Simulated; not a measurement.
# GdN, a composed functional +U: a self-consistent calculation at fixed positions

Program: an electronic-structure code (development build), plane waves with its own PAW datasets. The cell is a slab in vacuum. It was generated, and needn't be a real material.

## Input

Lengths are in Å, energies in eV and positions fractional. Keys for the starting density, mixing and convergence are left out.

```yaml
crystal:
  lattice:
    - [5.154961, 0.0, 0.0]
    - [-0.000866, -3.648094, 0.0]
    - [0.0, 0.0, 17.28708768]
  atoms:
    - { symbol: Gd, position: [0.269821, 0.259896, 0.49169647], spin: 7.0 }
    - { symbol: "N", position: [0.763448, 0.27667, 0.50830353] }
kpoints:
  mp_grid: { grid: [4, 5, 1], shift: [0.0, 0.5, 0.0] }
magnetization:
  spin_polarized: true
scf:
  occupations: { method: fermi_dirac, width: 0.0367 }
hamiltonian:
  pseudopotentials: { kind: paw }
  xc: { exchange: r2scan, correlation: pbesol }
  hubbard:
    sites: [{ species: Gd, l: f, u_eff: 2.44 }]
    projectors: all-electron-ortho-atomic
efield:
  axis: 3
  dipole_correction: true
basis:
  ecutwfc: 500
```

## Result

- Free energy: -9739.3704 eV per cell, -4869.6852 eV per atom (its zero depends on the PAW datasets)
- Energy extrapolated to zero smearing: -9739.3671 eV per cell
- Valence electrons: 23
- k-points at the start of the run: 11
- Spin: collinear
- Total spin moment of the cell: about 7.0 μB

Electrons near each atom are the smooth valence density's integral over a sphere (radii in Å: Gd 1.40, N 1.02). The spheres may overlap, only waves up to 11 Å⁻¹ are summed, and the values aren't ionic charges. The spin moments are the program's own, from other spheres that don't overlap.

| Atom | Electrons | Spin moment, μB |
|---|---|---|
| Gd 1 | 15.53 | 7.28 |
| N 2 | 4.39 | -1.30 |

Eigenvalues of the Hubbard occupation matrices (spin up; spin down):

- Gd 1 4f: 1.00 1.00 1.00 1.00 1.00 1.00 1.00; 0.00 0.00 0.00 0.00 0.00 0.01 0.01

Long-wave Fourier components of the smooth valence density, as its integral over the cell times exp(-iG·r), in electrons:

| h k l | d, Å | Re | Im |
|---|---|---|---|
| 0 0 1 | 17.287 | -22.5 | -0.64 |
| 0 0 2 | 8.643 | 21.3 | 1.20 |
| 0 0 3 | 5.762 | -19.4 | -1.62 |
| 1 0 0 | 5.155 | -1.37 | -9.33 |
| 1 0 1 | 4.940 | 0.36 | 9.30 |
| 1 0 -1 | 4.940 | 2.33 | 9.08 |
| 1 0 2 | 4.427 | 0.59 | -9.01 |
| 1 0 -2 | 4.427 | -3.16 | -8.59 |
| 0 0 4 | 4.322 | 17.3 | 1.91 |
| 1 0 3 | 3.842 | -1.41 | 8.50 |
| 1 0 -3 | 3.842 | 3.80 | 7.91 |
| 0 1 0 | 3.648 | -1.40 | -15.6 |
| 0 1 1 | 3.570 | 1.01 | 15.4 |
| 0 1 -1 | 3.570 | 1.75 | 15.4 |

This state isn't known to be the ground state.
